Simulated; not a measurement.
# Ta, PBE: a self-consistent calculation at fixed positions

Program: an electronic-structure code (development build), plane waves with its own PAW datasets. The cell is a known structure type with other elements put in, at an estimated volume. It was generated, and needn't be a real material.

## Input

Lengths are in Å, energies in eV and positions fractional. Keys for the starting density, mixing and convergence are left out.

```yaml
crystal:
  lattice:
    - [-1.662539, 1.662539, 1.662539]
    - [1.662539, -1.662539, 1.662539]
    - [1.662539, 1.662539, -1.662539]
  atoms:
    - { symbol: Ta, position: [0.0, 0.0, 0.0] }
kpoints:
  mp_grid: { grid: [8, 8, 8], shift: [0.0, 0.0, 0.0] }
magnetization:
  spin_polarized: false
scf:
  occupations: { method: gaussian, width: 0.0883 }
  lower_state_search: "off"
hamiltonian:
  pseudopotentials: { kind: paw }
  xc: pbe
basis:
  ecutwfc: 420
```

## Result

- Free energy: -9932.2714 eV per cell, -9932.2714 eV per atom (its zero depends on the PAW datasets)
- Energy extrapolated to zero smearing: -9932.2698 eV per cell
- Valence electrons: 13
- k-points at the start of the run: 29
- Spin: not polarised

Electrons near each atom are the smooth valence density's integral over a sphere (radii in Å: Ta 1.40). The spheres may overlap, only waves up to 11 Å⁻¹ are summed, and the values aren't ionic charges.

| Atom | Electrons |
|---|---|
| Ta 1 | 11.33 |

Long-wave Fourier components of the smooth valence density, as its integral over the cell times exp(-iG·r), in electrons:

| h k l | d, Å | Re | Im |
|---|---|---|---|
| 0 0 1 | 2.351 | 4.62 | 0.00 |
| 0 1 0 | 2.351 | 4.62 | 0.00 |
| 0 1 -1 | 2.351 | 4.62 | 0.00 |
| 1 0 0 | 2.351 | 4.62 | 0.00 |
| 1 0 -1 | 2.351 | 4.62 | 0.00 |
| 1 -1 0 | 2.351 | 4.62 | 0.00 |
| 1 1 -1 | 1.663 | 2.20 | 0.00 |
| 1 -1 1 | 1.663 | 2.20 | 0.00 |
| 1 -1 -1 | 1.663 | 2.20 | 0.00 |
| 0 1 1 | 1.357 | 1.03 | 0.00 |
| 0 1 -2 | 1.357 | 1.03 | 0.00 |
| 0 2 -1 | 1.357 | 1.03 | 0.00 |
| 1 0 1 | 1.357 | 1.03 | 0.00 |
| 1 0 -2 | 1.357 | 1.03 | 0.00 |

This state isn't known to be the ground state.
